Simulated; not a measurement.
# Zn2Y, r2SCAN: a self-consistent calculation at fixed positions

Program: an electronic-structure code (development build), plane waves with its own PAW datasets. The cell is a crystal's, with a point defect. It was generated, and needn't be a real material.

## Input

Lengths are in Å, energies in eV and positions fractional. Keys for the starting density, mixing and convergence are left out.

```yaml
crystal:
  lattice:
    - [3.671404, -0.009268, -3.626635]
    - [-0.003895, 3.638632, 0.005374]
    - [3.661291, 0.001479, 3.616521]
  atoms:
    - { symbol: Zn, position: [0.001627, 0.465539, 0.478332] }
    - { symbol: Zn, position: [0.426763, 0.540872, 0.084088] }
    - { symbol: "Y", position: [0.099206, 0.989774, 0.944124] }
kpoints:
  mp_grid: { grid: [4, 5, 4], shift: [0.0, 0.0, 0.0] }
magnetization:
  spin_polarized: false
scf:
  occupations: { method: methfessel_paxton, width: 0.1155 }
  lower_state_search: "off"
hamiltonian:
  pseudopotentials: { kind: paw }
  xc: r2scan
basis:
  ecutwfc: 500
```

## Result

- Free energy: -10509.0459 eV per cell, -3503.0153 eV per atom (its zero depends on the PAW datasets)
- Energy extrapolated to zero smearing: -10509.0458 eV per cell
- Valence electrons: 35
- k-points at the start of the run: 42
- Spin: not polarised

Electrons near each atom are the smooth valence density's integral over a sphere (radii in Å: Zn 1.40, Y 1.40). The spheres may overlap, only waves up to 11 Å⁻¹ are summed, and the values aren't ionic charges.

| Atom | Electrons |
|---|---|
| Zn 1 | 10.98 |
| Zn 2 | 11.18 |
| Y 3 | 8.88 |

Long-wave Fourier components of the smooth valence density, as its integral over the cell times exp(-iG·r), in electrons:

| h k l | d, Å | Re | Im |
|---|---|---|---|
| 1 0 0 | 5.160 | 7.62 | -9.54 |
| 0 0 1 | 5.146 | 6.29 | -3.88 |
| 1 0 1 | 3.666 | -12.4 | -2.34 |
| 0 1 0 | 3.639 | -11.9 | 0.76 |
| 1 0 -1 | 3.622 | -10.6 | -11.7 |
| 1 -1 0 | 2.979 | 1.94 | 4.31 |
| 0 1 1 | 2.972 | 6.53 | 10.8 |
| 0 1 -1 | 2.970 | 5.05 | -2.86 |
| 1 1 0 | 2.969 | 4.19 | -2.63 |
| 1 -1 1 | 2.585 | 19.2 | -0.54 |
| 2 0 0 | 2.580 | 13.7 | 1.63 |
| 1 1 1 | 2.580 | 18.7 | -0.65 |
| 0 0 2 | 2.573 | 14.6 | -1.88 |
| 1 -1 -1 | 2.571 | 11.8 | 0.80 |

This state isn't known to be the ground state.
